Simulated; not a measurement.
# Mg2F6As, r2SCAN: a self-consistent calculation at fixed positions

Program: an electronic-structure code (development build), plane waves with its own PAW datasets. The cell is a crystal's, with a point defect. It was generated, and needn't be a real material.

## Input

Lengths are in Å, energies in eV and positions fractional. Keys for the starting density, mixing and convergence are left out.

```yaml
crystal:
  lattice:
    - [2.522201, 3.729259, 0.022148]
    - [2.651578, -3.815106, -0.114222]
    - [0.135042, -0.132714, -7.280044]
  atoms:
    - { symbol: Mg, position: [0.219517, 0.813506, 0.759246] }
    - { symbol: Mg, position: [0.733896, 0.214689, 0.257772] }
    - { symbol: F, position: [0.62731, 0.72643, 0.734817] }
    - { symbol: F, position: [0.698917, 0.58249, 0.249025] }
    - { symbol: F, position: [0.068333, 0.437939, 0.930829] }
    - { symbol: F, position: [0.05135, 0.473728, 0.575605] }
    - { symbol: F, position: [0.478427, 0.012798, 0.075885] }
    - { symbol: F, position: [0.466645, 0.069424, 0.42678] }
    - { symbol: As, position: [0.477036, 0.489177, 0.978935] }
kpoints:
  mp_grid: { grid: [4, 4, 3], shift: [0.5, 0.5, 0.0] }
magnetization:
  spin_polarized: false
scf:
  occupations: { method: fermi_dirac }
  lower_state_search: "off"
hamiltonian:
  pseudopotentials: { kind: paw }
  xc: r2scan
total_charge: -1
basis:
  ecutwfc: 500
```

## Result

- Free energy: -13573.2170 eV per cell, -1508.1352 eV per atom (its zero depends on the PAW datasets)
- Energy extrapolated to zero smearing: -13573.1825 eV per cell
- Valence electrons: 78
- k-points at the start of the run: 24
- Spin: not polarised

Electrons near each atom are the smooth valence density's integral over a sphere (radii in Å: Mg 1.40, F 0.96, As 1.40). The spheres may overlap, only waves up to 11 Å⁻¹ are summed, and the values aren't ionic charges.

| Atom | Electrons |
|---|---|
| Mg 1 | 9.10 |
| Mg 2 | 10.92 |
| F 3 | 6.74 |
| F 4 | 6.79 |
| F 5 | 6.82 |
| F 6 | 6.72 |
| F 7 | 6.78 |
| F 8 | 6.82 |
| As 9 | 14.41 |

Long-wave Fourier components of the smooth valence density, as its integral over the cell times exp(-iG·r), in electrons:

| h k l | d, Å | Re | Im |
|---|---|---|---|
| 0 0 1 | 7.273 | 12.8 | 1.61 |
| 0 1 0 | 4.330 | -13.6 | 1.47 |
| 1 0 0 | 4.199 | -18.5 | 2.17 |
| 0 1 1 | 3.805 | -27.2 | -6.03 |
| 1 -1 0 | 3.769 | -13.8 | -0.96 |
| 1 0 1 | 3.651 | 6.90 | 6.11 |
| 0 1 -1 | 3.641 | 6.88 | 6.34 |
| 0 0 2 | 3.636 | -1.54 | 2.91 |
| 1 0 -1 | 3.623 | -28.2 | -11.7 |
| 1 -1 -1 | 3.396 | 18.2 | -0.14 |
| 1 -1 1 | 3.299 | 2.58 | 7.18 |
| 0 1 2 | 2.856 | -4.58 | -13.1 |
| 1 0 2 | 2.761 | -2.60 | -15.7 |
| 1 0 -2 | 2.737 | -6.42 | -11.4 |

This state isn't known to be the ground state.
